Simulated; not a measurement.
# PtCoF6, r2SCAN: a self-consistent calculation at fixed positions

Program: an electronic-structure code (development build), plane waves with its own PAW datasets. The cell is strained, with displaced atoms. It was generated, and needn't be a real material. It carries a charge of +1 e.

## Input

Lengths are in Å, energies in eV and positions fractional. Keys for the starting density, mixing and convergence are left out.

```yaml
crystal:
  lattice:
    - [4.878274, -0.026065, 0.128072]
    - [-2.461711, 4.163867, -0.130777]
    - [0.13296, -2.838171, 4.613749]
  atoms:
    - { symbol: Pt, position: [0.99353, 0.984159, 0.990344] }
    - { symbol: Co, position: [0.50201, 0.004616, 0.506692] }
    - { symbol: F, position: [0.234401, 0.891484, 0.754819] }
    - { symbol: F, position: [0.865844, 0.110117, 0.749128] }
    - { symbol: F, position: [0.620741, 0.488226, 0.742889] }
    - { symbol: F, position: [0.769635, 0.128396, 0.237826] }
    - { symbol: F, position: [0.119053, 0.888593, 0.2663] }
    - { symbol: F, position: [0.366742, 0.511505, 0.248187] }
kpoints:
  mp_grid: { grid: [5, 5, 4], shift: [0.5, 0.0, 0.5] }
magnetization:
  spin_polarized: true
scf:
  occupations: { method: cold, width: 0.1897 }
hamiltonian:
  pseudopotentials: { kind: paw }
  xc: r2scan
total_charge: 1
basis:
  ecutwfc: 500
```

## Result

- Free energy: -22529.0627 eV per cell, -2816.1328 eV per atom (its zero depends on the PAW datasets)
- Energy extrapolated to zero smearing: -22529.0748 eV per cell
- Valence electrons: 76
- k-points at the start of the run: 50
- Spin: collinear
- Total spin moment of the cell: about 4.1 μB

Electrons near each atom are the smooth valence density's integral over a sphere (radii in Å: Pt 1.40, Co 1.39, F 0.96). The spheres may overlap, only waves up to 11 Å⁻¹ are summed, and the values aren't ionic charges. The spin moments are the program's own, from other spheres that don't overlap.

| Atom | Electrons | Spin moment, μB |
|---|---|---|
| Pt 1 | 18.19 | 0.15 |
| Co 2 | 17.11 | 2.97 |
| F 3 | 6.91 | 0.11 |
| F 4 | 6.74 | 0.08 |
| F 5 | 6.81 | 0.12 |
| F 6 | 6.84 | 0.10 |
| F 7 | 6.71 | 0.09 |
| F 8 | 6.76 | 0.12 |

Long-wave Fourier components of the smooth valence density, as the integral over the cell of the density times exp(-iG·r), in electrons:

| h k l | d, Å | Re | Im |
|---|---|---|---|
| 0 0 1 | 4.563 | -0.69 | 1.42 |
| 1 0 0 | 4.034 | 0.64 | 0.75 |
| 0 1 -1 | 4.006 | -1.09 | -0.85 |
| 1 -1 0 | 3.965 | 0.71 | -0.98 |
| 1 -1 1 | 3.693 | 31.6 | 1.00 |
| 1 0 -1 | 3.526 | 29.7 | 1.42 |
| 0 1 0 | 3.500 | 30.6 | 0.30 |
| 1 0 1 | 2.687 | 16.3 | -0.03 |
| 0 1 -2 | 2.681 | 17.4 | -0.11 |
| 1 -1 -1 | 2.582 | 14.1 | 0.17 |
| 2 -1 0 | 2.437 | 5.89 | -0.90 |
| 1 -2 1 | 2.416 | 5.61 | -1.05 |
| 1 1 -1 | 2.396 | 7.43 | 1.21 |
| 1 -1 2 | 2.363 | -2.10 | 1.26 |

A later search on this cell and these settings reached a state 1.6 meV per atom lower, so the state above isn't the ground state.
